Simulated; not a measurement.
# O4Cu2Sr2, r2SCAN: a self-consistent calculation at fixed positions

Program: an electronic-structure code (development build), plane waves with its own PAW datasets. The cell matches entry 1525982 of the Crystallography Open Database, at 1.046 times its volume per atom.

## Input

Lengths are in Å, energies in eV and positions fractional. Keys for the starting density, mixing and convergence are left out.

```yaml
crystal:
  lattice:
    - [1.812954, 8.28264176, 0.0]
    - [1.812954, -8.28264176, 0.0]
    - [0.0, 0.0, -3.94261665]
  atoms:
    - { symbol: O, position: [0.942, 0.058, 0.75] }
    - { symbol: O, position: [0.058, 0.942, 0.25] }
    - { symbol: O, position: [0.181, 0.819, 0.75] }
    - { symbol: O, position: [0.819, 0.181, 0.25] }
    - { symbol: Cu, position: [0.062, 0.938, 0.75], spin: 1.0 }
    - { symbol: Cu, position: [0.938, 0.062, 0.25], spin: 1.0 }
    - { symbol: Sr, position: [0.32, 0.68, 0.75] }
    - { symbol: Sr, position: [0.68, 0.32, 0.25] }
kpoints:
  mp_grid: { grid: [5, 5, 5], shift: [0.0, 0.0, 0.5] }
magnetization:
  spin_polarized: true
scf:
  occupations: { method: fermi_dirac }
hamiltonian:
  pseudopotentials: { kind: paw }
  xc: r2scan
basis:
  ecutwfc: 500
```

## Result

- Free energy: -22651.4335 eV per cell, -2831.4292 eV per atom (its zero depends on the PAW datasets)
- Energy extrapolated to zero smearing: -22651.4072 eV per cell
- Valence electrons: 82
- k-points at the start of the run: 27
- Spin: collinear
- Total spin moment of the cell: about 0.4 μB

Electrons near each atom are the smooth valence density's integral over a sphere (radii in Å: O 0.95, Cu 1.40, Sr 1.40). The spheres may overlap, only waves up to 11 Å⁻¹ are summed, and the values aren't ionic charges. The spin moments are the program's own, from other spheres that don't overlap.

| Atom | Electrons | Spin moment, μB |
|---|---|---|
| O 1 | 5.65 | 0.04 |
| O 2 | 5.65 | 0.04 |
| O 3 | 5.68 | 0.01 |
| O 4 | 5.68 | 0.01 |
| Cu 5 | 18.92 | 0.12 |
| Cu 6 | 18.92 | 0.12 |
| Sr 7 | 8.14 | 0.00 |
| Sr 8 | 8.14 | 0.00 |

Long-wave Fourier components of the smooth valence density, as its integral over the cell times exp(-iG·r), in electrons:

| h k l | d, Å | Re | Im |
|---|---|---|---|
| 1 -1 0 | 8.283 | 15.9 | 0.00 |
| 2 -2 0 | 4.141 | -2.51 | 0.00 |
| 1 -1 1 | 3.560 | 14.1 | 0.00 |
| 1 -1 -1 | 3.560 | -14.1 | 0.00 |
| 0 1 0 | 3.542 | 37.2 | 0.00 |
| 1 0 0 | 3.542 | 37.2 | 0.00 |
| 1 -2 0 | 3.031 | 15.7 | 0.00 |
| 2 -1 0 | 3.031 | 15.7 | 0.00 |
| 2 -2 1 | 2.856 | 19.4 | 0.00 |
| 2 -2 -1 | 2.856 | -19.4 | 0.00 |
| 3 -3 0 | 2.761 | -9.49 | 0.00 |
| 0 1 1 | 2.635 | -22.1 | 0.00 |
| 0 1 -1 | 2.635 | 22.1 | 0.00 |
| 1 0 1 | 2.635 | 22.1 | 0.00 |

This state isn't known to be the ground state.
